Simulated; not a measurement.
# S6P2K6C2, a composed functional: a self-consistent calculation at fixed positions

Program: an electronic-structure code (development build), plane waves with its own PAW datasets. The cell is a known structure type with other elements put in, at an estimated volume. It was generated, and needn't be a real material.

## Input

Lengths are in Å, energies in eV and positions fractional. Keys for the starting density, mixing and convergence are left out.

```yaml
crystal:
  lattice:
    - [4.03474, 2.329457, 5.943716]
    - [-4.03474, 2.329457, 5.943716]
    - [0.0, -4.658915, 5.943716]
  atoms:
    - { symbol: S, position: [0.9237, 0.75, 0.5763] }
    - { symbol: S, position: [0.5763, 0.9237, 0.75] }
    - { symbol: S, position: [0.75, 0.5763, 0.9237] }
    - { symbol: S, position: [0.0763, 0.25, 0.4237] }
    - { symbol: S, position: [0.4237, 0.0763, 0.25] }
    - { symbol: S, position: [0.25, 0.4237, 0.0763] }
    - { symbol: P, position: [0.0, 0.0, 0.0] }
    - { symbol: P, position: [0.5, 0.5, 0.5] }
    - { symbol: K, position: [0.3169, 0.75, 0.1831] }
    - { symbol: K, position: [0.1831, 0.3169, 0.75] }
    - { symbol: K, position: [0.75, 0.1831, 0.3169] }
    - { symbol: K, position: [0.6831, 0.25, 0.8169] }
    - { symbol: K, position: [0.8169, 0.6831, 0.25] }
    - { symbol: K, position: [0.25, 0.8169, 0.6831] }
    - { symbol: C, position: [0.75, 0.75, 0.75] }
    - { symbol: C, position: [0.25, 0.25, 0.25] }
kpoints:
  mp_grid: { grid: [3, 3, 3], shift: [0.0, 0.0, 0.0] }
magnetization:
  spin_polarized: false
scf:
  occupations: { method: fermi_dirac }
  lower_state_search: "off"
hamiltonian:
  pseudopotentials: { kind: paw }
  xc:
    exchange: { pbe: { weight: 1.0, kappa: 0.836, mu: 0.1768 } }
    correlation: lda
basis:
  ecutwfc: 420
```

## Result

- Free energy: -16768.6591 eV per cell, -1048.0412 eV per atom (its zero depends on the PAW datasets)
- Energy extrapolated to zero smearing: -16768.5009 eV per cell
- Valence electrons: 108
- k-points at the start of the run: 6
- Spin: not polarised

Electrons near each atom are the smooth valence density's integral over a sphere (radii in Å: S 1.32, P 1.39, K 1.40, C 1.06). The spheres may overlap, only waves up to 11 Å⁻¹ are summed, and the values aren't ionic charges.

| Atom | Electrons |
|---|---|
| S 1 | 6.43 |
| S 2 | 6.43 |
| S 3 | 6.43 |
| S 4 | 6.43 |
| S 5 | 6.43 |
| S 6 | 6.43 |
| P 7 | 4.39 |
| P 8 | 4.39 |
| K 9 | 7.98 |
| K 10 | 7.98 |
| K 11 | 7.98 |
| K 12 | 7.98 |
| K 13 | 7.98 |
| K 14 | 7.98 |
| C 15 | 5.99 |
| C 16 | 5.99 |

Long-wave Fourier components of the smooth valence density, as its integral over the cell times exp(-iG·r), in electrons:

| h k l | d, Å | Re | Im |
|---|---|---|---|
| 1 1 0 | 5.500 | -5.04 | 0.00 |
| 0 1 1 | 5.500 | -5.04 | 0.00 |
| 1 0 1 | 5.500 | -5.04 | 0.00 |
| 0 1 -1 | 4.035 | -0.14 | 0.00 |
| 1 0 -1 | 4.035 | -0.14 | 0.00 |
| 1 -1 0 | 4.035 | -0.14 | 0.00 |
| 1 2 1 | 3.758 | 15.2 | 0.00 |
| 1 1 2 | 3.758 | 15.2 | 0.00 |
| 2 1 1 | 3.758 | 15.2 | 0.00 |
| 1 2 0 | 3.338 | 11.5 | 0.00 |
| 0 2 1 | 3.338 | -11.5 | 0.00 |
| 2 1 0 | 3.338 | -11.5 | 0.00 |
| 0 1 2 | 3.338 | 11.5 | 0.00 |
| 1 0 2 | 3.338 | -11.5 | 0.00 |

This state isn't known to be the ground state.
